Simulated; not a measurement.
# LuSn3, a composed functional: a self-consistent calculation at fixed positions

Program: an electronic-structure code (development build), plane waves with its own PAW datasets. The cell is disordered. It was generated, and needn't be a real material.

## Input

Lengths are in Å, energies in eV and positions fractional. Keys for the starting density, mixing and convergence are left out.

```yaml
crystal:
  lattice:
    - [4.942808, -0.020771, -0.21655]
    - [0.349494, 3.859443, -0.412138]
    - [0.522877, 1.154815, 5.02703]
  atoms:
    - { symbol: Lu, position: [0.379308, 0.00742, 0.336903] }
    - { symbol: Sn, position: [0.466388, 0.569064, 0.867972] }
    - { symbol: Sn, position: [0.903584, 0.94899, 0.992006] }
    - { symbol: Sn, position: [0.974188, 0.506577, 0.608664] }
kpoints:
  mp_grid: { grid: [4, 5, 4], shift: [0.5, 0.5, 0.5] }
magnetization:
  spin_polarized: false
scf:
  occupations: { method: fermi_dirac }
  lower_state_search: "off"
hamiltonian:
  pseudopotentials: { kind: paw }
  xc: { exchange: rpw86, correlation: vwn5 }
basis:
  ecutwfc: 420
```

## Result

- Free energy: -33277.6875 eV per cell, -8319.4219 eV per atom (its zero depends on the PAW datasets)
- Energy extrapolated to zero smearing: -33277.6485 eV per cell
- Valence electrons: 67
- k-points at the start of the run: 40
- Spin: not polarised

Electrons near each atom are the smooth valence density's integral over a sphere (radii in Å: Lu 1.40, Sn 1.40). The spheres may overlap, only waves up to 11 Å⁻¹ are summed, and the values aren't ionic charges.

| Atom | Electrons |
|---|---|
| Lu 1 | 22.94 |
| Sn 2 | 12.51 |
| Sn 3 | 12.49 |
| Sn 4 | 12.54 |

Long-wave Fourier components of the smooth valence density, as the integral over the cell of the density times exp(-iG·r), in electrons:

| h k l | d, Å | Re | Im |
|---|---|---|---|
| 0 0 1 | 5.137 | -0.93 | -2.28 |
| 1 0 0 | 4.922 | -6.10 | -8.80 |
| 0 1 0 | 3.852 | 9.97 | 6.80 |
| 1 0 1 | 3.639 | -9.63 | 20.9 |
| 1 0 -1 | 3.474 | 12.0 | -1.55 |
| 0 1 1 | 3.281 | -3.32 | -21.1 |
| 1 1 0 | 3.165 | -8.35 | -7.67 |
| 1 -1 0 | 2.917 | -5.42 | -6.66 |
| 0 1 -1 | 2.915 | 3.69 | 29.3 |
| 1 1 1 | 2.867 | 14.8 | 23.4 |
| 1 -1 -1 | 2.611 | 33.9 | 2.45 |
| 0 0 2 | 2.568 | 0.69 | 14.5 |
| 1 1 -1 | 2.550 | 27.4 | -0.36 |
| 1 -1 1 | 2.469 | 9.17 | 20.3 |

This state isn't known to be the ground state.
